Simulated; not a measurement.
# V2F6K2, PBE: a self-consistent calculation at fixed positions

Program: an electronic-structure code (development build), plane waves with its own PAW datasets. The cell matches entry 4344527 of the Crystallography Open Database, at 0.995 times its volume per atom.

## Input

Lengths are in Å, energies in eV and positions fractional. Keys for the starting density, mixing and convergence are left out.

```yaml
crystal:
  lattice:
    - [4.12460266, 4.12460266, 0.0]
    - [0.0, 4.12460266, 4.12460266]
    - [4.12460266, 0.0, 4.12460266]
  atoms:
    - { symbol: V, position: [0.25, 0.25, 0.25] }
    - { symbol: V, position: [0.75, 0.75, 0.75] }
    - { symbol: F, position: [0.0, 0.5, 0.5] }
    - { symbol: F, position: [0.5, 0.0, 0.0] }
    - { symbol: F, position: [0.0, 0.5, 0.0] }
    - { symbol: F, position: [0.5, 0.0, 0.5] }
    - { symbol: F, position: [0.0, 0.0, 0.5] }
    - { symbol: F, position: [0.5, 0.5, 0.0] }
    - { symbol: K, position: [0.0, 0.0, 0.0] }
    - { symbol: K, position: [0.5, 0.5, 0.5] }
kpoints:
  mp_grid: { grid: [4, 4, 4], shift: [0.0, 0.0, 0.0] }
magnetization:
  spin_polarized: true
scf:
  occupations: { method: cold, width: 0.2995 }
hamiltonian:
  pseudopotentials: { kind: paw }
  xc: pbe
total_charge: 1
basis:
  ecutwfc: 420
```

## Result

- Free energy: -13768.4633 eV per cell, -1376.8463 eV per atom (its zero depends on the PAW datasets)
- Energy extrapolated to zero smearing: -13768.4717 eV per cell
- Valence electrons: 85
- k-points at the start of the run: 8
- Spin: collinear
- Total spin moment of the cell: about 5.0 μB

Electrons near each atom are the smooth valence density's integral over a sphere (radii in Å: V 1.40, F 0.96, K 1.40). The spheres may overlap, only waves up to 11 Å⁻¹ are summed, and the values aren't ionic charges. The spin moments are the program's own, from other spheres that don't overlap.

| Atom | Electrons | Spin moment, μB |
|---|---|---|
| V 1 | 12.14 | 1.93 |
| V 2 | 12.14 | 1.93 |
| F 3 | 6.71 | 0.01 |
| F 4 | 6.71 | 0.01 |
| F 5 | 6.71 | 0.01 |
| F 6 | 6.71 | 0.01 |
| F 7 | 6.71 | 0.01 |
| F 8 | 6.71 | 0.01 |
| K 9 | 7.81 | 0.00 |
| K 10 | 7.81 | 0.00 |

Long-wave Fourier components of the smooth valence density, as its integral over the cell times exp(-iG·r), in electrons:

| h k l | d, Å | Re | Im |
|---|---|---|---|
| 0 1 1 | 4.125 | -19.3 | 0.00 |
| 1 0 1 | 4.125 | -19.3 | 0.00 |
| 1 1 0 | 4.125 | -19.3 | 0.00 |
| 0 1 -1 | 2.917 | 15.2 | 0.00 |
| 1 0 -1 | 2.917 | 15.2 | 0.00 |
| 1 1 2 | 2.917 | 15.2 | 0.00 |
| 1 2 1 | 2.917 | 15.2 | 0.00 |
| 1 -1 0 | 2.917 | 15.2 | 0.00 |
| 2 1 1 | 2.917 | 15.2 | 0.00 |
| 0 0 2 | 2.381 | 22.2 | 0.00 |
| 0 2 0 | 2.381 | 22.2 | 0.00 |
| 2 0 0 | 2.381 | 22.2 | 0.00 |
| 2 2 2 | 2.381 | 22.2 | 0.00 |
| 0 2 2 | 2.062 | 42.9 | 0.00 |

This state isn't known to be the ground state.
